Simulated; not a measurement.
# Na2V2F4O4, r2SCAN: a self-consistent calculation at fixed positions

Program: an electronic-structure code (development build), plane waves with its own PAW datasets. The cell is strained, with displaced atoms. It was generated, and needn't be a real material.

## Input

Lengths are in Å, energies in eV and positions fractional. Keys for the starting density, mixing and convergence are left out.

```yaml
crystal:
  lattice:
    - [6.840745, 0.12205829, -0.1355894]
    - [0.06847777, 3.8737162, 0.02789019]
    - [-2.82002129, 0.00485384, 7.09220457]
  atoms:
    - { symbol: Na, position: [0.62954205, 0.74781378, 0.20244396] }
    - { symbol: Na, position: [0.36367242, 0.2406178, 0.78971603] }
    - { symbol: V, position: [0.13621633, 0.24904904, 0.21196332] }
    - { symbol: V, position: [0.86017677, 0.74527405, 0.78479838] }
    - { symbol: F, position: [0.61675883, 0.73449427, 0.88226426] }
    - { symbol: F, position: [0.37850369, 0.23835389, 0.11804195] }
    - { symbol: F, position: [0.14032817, 0.72428005, 0.75709076] }
    - { symbol: F, position: [0.86095881, 0.22642915, 0.24194388] }
    - { symbol: O, position: [0.91021053, 0.23079319, 0.86201629] }
    - { symbol: O, position: [0.09895379, 0.72973416, 0.14739749] }
    - { symbol: O, position: [0.71763355, 0.75310572, 0.56224485] }
    - { symbol: O, position: [0.28661324, 0.25328219, 0.44177982] }
kpoints:
  mp_grid: { grid: [3, 5, 3], shift: [0.0, 0.5, 0.0] }
magnetization:
  spin_polarized: false
scf:
  occupations: { method: cold, width: 0.0111 }
  lower_state_search: "off"
hamiltonian:
  pseudopotentials: { kind: paw }
  xc: r2scan
total_charge: 2
basis:
  ecutwfc: 500
```

## Result

- Free energy: -14333.9618 eV per cell, -1194.4968 eV per atom (its zero depends on the PAW datasets)
- Energy extrapolated to zero smearing: -14333.9615 eV per cell
- Valence electrons: 94
- k-points at the start of the run: 23
- Spin: not polarised

Electrons near each atom are the smooth valence density's integral over a sphere (radii in Å: Na 1.40, V 1.40, F 0.96, O 0.95). The spheres may overlap, only waves up to 11 Å⁻¹ are summed, and the values aren't ionic charges.

| Atom | Electrons |
|---|---|
| Na 1 | 8.16 |
| Na 2 | 8.17 |
| V 3 | 12.98 |
| V 4 | 13.10 |
| F 5 | 6.60 |
| F 6 | 6.60 |
| F 7 | 6.58 |
| F 8 | 6.59 |
| O 9 | 5.45 |
| O 10 | 5.45 |
| O 11 | 5.57 |
| O 12 | 5.48 |

Long-wave Fourier components of the smooth valence density, as its integral over the cell times exp(-iG·r), in electrons:

| h k l | d, Å | Re | Im |
|---|---|---|---|
| 0 0 1 | 7.034 | 16.7 | 0.08 |
| 1 0 0 | 6.303 | 9.12 | -0.47 |
| 1 0 -1 | 5.989 | 11.0 | 0.11 |
| 1 0 1 | 3.988 | -6.83 | -0.09 |
| 0 1 0 | 3.872 | -0.17 | -0.01 |
| 1 0 -2 | 3.753 | -7.55 | 0.19 |
| 0 0 2 | 3.517 | -33.6 | -1.07 |
| 0 1 1 | 3.414 | -19.0 | -1.31 |
| 2 0 -1 | 3.412 | 25.8 | 0.03 |
| 0 1 -1 | 3.369 | 18.7 | 1.19 |
| 1 1 0 | 3.357 | -26.7 | 0.38 |
| 1 1 -1 | 3.287 | 14.6 | -0.19 |
| 1 -1 0 | 3.243 | 25.7 | 1.48 |
| 1 -1 -1 | 3.217 | -15.3 | 0.33 |

This state isn't known to be the ground state.
